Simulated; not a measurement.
# Nb2N2, r2SCAN: a self-consistent calculation at fixed positions

Program: an electronic-structure code (development build), plane waves with its own PAW datasets. The cell is a known structure type with other elements put in, at an estimated volume. It was generated, and needn't be a real material.

## Input

Lengths are in Å, energies in eV and positions fractional. Keys for the starting density, mixing and convergence are left out.

```yaml
crystal:
  lattice:
    - [4.36532316, 2.18266158, 2.18266158]
    - [2.18266158, 4.36532316, 2.18266158]
    - [2.18266158, 2.18266158, 4.36532316]
  atoms:
    - { symbol: Nb, position: [0.0, 0.0, 0.0], spin: 2.0 }
    - { symbol: Nb, position: [0.5, 0.5, 0.5], spin: 2.0 }
    - { symbol: "N", position: [0.25, 0.25, 0.25] }
    - { symbol: "N", position: [0.75, 0.75, 0.75] }
kpoints:
  mp_grid: { grid: [7, 7, 7], shift: [0.0, 0.0, 0.0] }
magnetization:
  spin_polarized: true
scf:
  occupations: { method: fermi_dirac, width: 0.053 }
hamiltonian:
  pseudopotentials: { kind: paw }
  xc: r2scan
basis:
  ecutwfc: 500
```

## Result

- Free energy: -9901.2736 eV per cell, -2475.3184 eV per atom (its zero depends on the PAW datasets)
- Energy extrapolated to zero smearing: -9901.2632 eV per cell
- Valence electrons: 36
- k-points at the start of the run: 44
- Spin: collinear, with every site's spin moment under 0.01 μB

Electrons near each atom are the smooth valence density's integral over a sphere (radii in Å: Nb 1.40, N 1.02). The spheres may overlap, only waves up to 11 Å⁻¹ are summed, and the values aren't ionic charges.

| Atom | Electrons |
|---|---|
| Nb 1 | 11.82 |
| Nb 2 | 11.82 |
| N 3 | 5.17 |
| N 4 | 5.17 |

Long-wave Fourier components of the smooth valence density, as its integral over the cell times exp(-iG·r), in electrons:

| h k l | d, Å | Re | Im |
|---|---|---|---|
| 2 2 2 | 2.520 | 5.06 | 0.00 |
| 0 1 1 | 2.520 | 5.07 | 0.00 |
| 1 0 1 | 2.520 | 5.07 | 0.00 |
| 1 1 0 | 2.520 | 5.07 | 0.00 |
| 2 1 1 | 2.183 | 13.5 | 0.00 |
| 1 2 1 | 2.183 | 13.5 | 0.00 |
| 1 1 2 | 2.183 | 13.5 | 0.00 |
| 3 2 3 | 1.543 | 6.19 | 0.00 |
| 3 3 2 | 1.543 | 6.19 | 0.00 |
| 0 1 -1 | 1.543 | 6.19 | 0.00 |
| 1 -1 0 | 1.543 | 6.19 | 0.00 |
| 2 3 3 | 1.543 | 6.19 | 0.00 |
| 1 0 -1 | 1.543 | 6.19 | 0.00 |
| 1 3 2 | 1.316 | 0.80 | 0.00 |

This state isn't known to be the ground state.
